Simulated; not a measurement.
# Mn2Pt2, r2SCAN: a self-consistent calculation at fixed positions

Program: an electronic-structure code (development build), plane waves with its own PAW datasets. The cell matches entry 1538050 of the Crystallography Open Database, at 1.044 times its volume per atom.

## Input

Lengths are in Å, energies in eV and positions fractional. Keys for the starting density, mixing and convergence are left out.

```yaml
crystal:
  lattice:
    - [3.91103, 0.0, 0.0]
    - [0.0, 3.91103, 0.0]
    - [0.0, 0.0, 3.765952]
  atoms:
    - { symbol: Mn, position: [0.5, 0.5, 0.0] }
    - { symbol: Pt, position: [0.0, 0.5, 0.5] }
    - { symbol: Pt, position: [0.5, 0.0, 0.5] }
    - { symbol: Mn, position: [0.0, 0.0, 0.0] }
kpoints:
  mp_grid: { grid: [5, 5, 5], shift: [0.5, 0.5, 0.5] }
magnetization:
  spin_polarized: false
scf:
  occupations: { method: fermi_dirac }
  lower_state_search: "off"
hamiltonian:
  pseudopotentials: { kind: paw }
  xc: r2scan
basis:
  ecutwfc: 500
```

## Result

- Free energy: -32880.1574 eV per cell, -8220.0393 eV per atom (its zero depends on the PAW datasets)
- Energy extrapolated to zero smearing: -32880.0228 eV per cell
- Valence electrons: 66
- k-points at the start of the run: 18
- Spin: not polarised

Electrons near each atom are the smooth valence density's integral over a sphere (radii in Å: Mn 1.40, Pt 1.40). The spheres may overlap, only waves up to 11 Å⁻¹ are summed, and the values aren't ionic charges.

| Atom | Electrons |
|---|---|
| Mn 1 | 14.51 |
| Pt 2 | 17.10 |
| Pt 3 | 17.10 |
| Mn 4 | 14.51 |

Long-wave Fourier components of the smooth valence density, as its integral over the cell times exp(-iG·r), in electrons:

| h k l | d, Å | Re | Im |
|---|---|---|---|
| 0 0 1 | 3.766 | -2.36 | 0.00 |
| 1 1 0 | 2.765 | -0.33 | 0.00 |
| 1 -1 0 | 2.765 | -0.33 | 0.00 |
| 1 1 1 | 2.229 | 31.6 | 0.00 |
| 1 1 -1 | 2.229 | 31.6 | 0.00 |
| 1 -1 1 | 2.229 | 31.6 | 0.00 |
| 1 -1 -1 | 2.229 | 31.6 | 0.00 |
| 0 2 0 | 1.956 | 26.8 | 0.00 |
| 2 0 0 | 1.956 | 26.8 | 0.00 |
| 0 0 2 | 1.883 | 25.3 | 0.00 |
| 0 2 1 | 1.736 | 3.08 | 0.00 |
| 0 2 -1 | 1.736 | 3.08 | 0.00 |
| 2 0 1 | 1.736 | 3.08 | 0.00 |
| 2 0 -1 | 1.736 | 3.08 | 0.00 |

This state isn't known to be the ground state.
